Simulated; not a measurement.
# Eu2Ge2Se8Cd2Si, PBE: a self-consistent calculation at fixed positions

Program: an electronic-structure code (development build), plane waves with its own PAW datasets. The cell is a crystal's, with a point defect. It was generated, and needn't be a real material.

## Input

Lengths are in Å, energies in eV and positions fractional. Keys for the starting density, mixing and convergence are left out.

```yaml
crystal:
  lattice:
    - [-10.74713, -0.0648, -0.139856]
    - [0.01138, -5.371334, 3.363032]
    - [0.075427, 5.34232, 3.316832]
  atoms:
    - { symbol: Eu, position: [0.488781, 0.646942, 0.63326] }
    - { symbol: Eu, position: [0.994725, 0.635083, 0.636977] }
    - { symbol: Ge, position: [0.254096, 0.949205, 0.380061] }
    - { symbol: Ge, position: [0.751106, 0.385221, 0.92441] }
    - { symbol: Se, position: [0.26775, 0.330999, 0.46832] }
    - { symbol: Se, position: [0.748117, 0.458744, 0.31696] }
    - { symbol: Se, position: [0.430394, 0.693124, 0.187612] }
    - { symbol: Se, position: [0.573475, 0.16831, 0.725101] }
    - { symbol: Se, position: [0.083738, 0.697711, 0.155634] }
    - { symbol: Se, position: [0.93308, 0.173041, 0.705437] }
    - { symbol: Se, position: [0.754444, 0.75183, 0.930664] }
    - { symbol: Se, position: [0.250793, 0.940095, 0.763769] }
    - { symbol: Cd, position: [0.253666, 0.379845, 0.030878] }
    - { symbol: Cd, position: [0.755075, 0.040425, 0.372517] }
    - { symbol: Si, position: [0.623674, 0.141172, 0.096698] }
kpoints:
  mp_grid: { grid: [2, 3, 3], shift: [0.0, 0.0, 0.0] }
magnetization:
  spin_polarized: false
scf:
  occupations: { method: fermi_dirac }
  lower_state_search: "off"
hamiltonian:
  pseudopotentials: { kind: paw }
  xc: pbe
basis:
  ecutwfc: 420
```

## Result

- Free energy: -87014.2174 eV per cell, -5800.9478 eV per atom (its zero depends on the PAW datasets)
- Energy extrapolated to zero smearing: -87013.2597 eV per cell
- Valence electrons: 234
- k-points at the start of the run: 10
- Spin: not polarised

Electrons near each atom are the smooth valence density's integral over a sphere (radii in Å: Eu 1.40, Ge 1.40, Se 1.40, Cd 1.40, Si 1.40). The spheres may overlap, only waves up to 11 Å⁻¹ are summed, and the values aren't ionic charges.

| Atom | Electrons |
|---|---|
| Eu 1 | 14.68 |
| Eu 2 | 14.66 |
| Ge 3 | 13.14 |
| Ge 4 | 13.33 |
| Se 5 | 15.14 |
| Se 6 | 15.24 |
| Se 7 | 15.05 |
| Se 8 | 15.11 |
| Se 9 | 15.05 |
| Se 10 | 15.02 |
| Se 11 | 15.18 |
| Se 12 | 15.09 |
| Cd 13 | 18.80 |
| Cd 14 | 18.87 |
| Si 15 | 3.46 |

Long-wave Fourier components of the smooth valence density, as its integral over the cell times exp(-iG·r), in electrons:

| h k l | d, Å | Re | Im |
|---|---|---|---|
| 1 0 0 | 10.744 | -4.56 | 0.87 |
| 0 1 0 | 5.690 | -12.4 | 3.91 |
| 0 0 1 | 5.645 | -7.51 | 7.66 |
| 2 0 0 | 5.372 | -53.5 | 4.46 |
| 0 1 -1 | 5.356 | -35.7 | -2.28 |
| 1 -1 0 | 5.061 | -11.5 | -0.92 |
| 1 0 -1 | 5.056 | 8.64 | -0.47 |
| 1 1 0 | 4.996 | 10.9 | 2.43 |
| 1 0 1 | 4.939 | -7.51 | 6.33 |
| 1 1 -1 | 4.817 | -20.8 | 8.76 |
| 1 -1 1 | 4.771 | 16.2 | -3.47 |
| 2 0 -1 | 3.948 | -12.7 | -41.9 |
| 2 -1 0 | 3.937 | -11.3 | -35.9 |
| 2 1 0 | 3.876 | -11.5 | 29.1 |

This state isn't known to be the ground state.
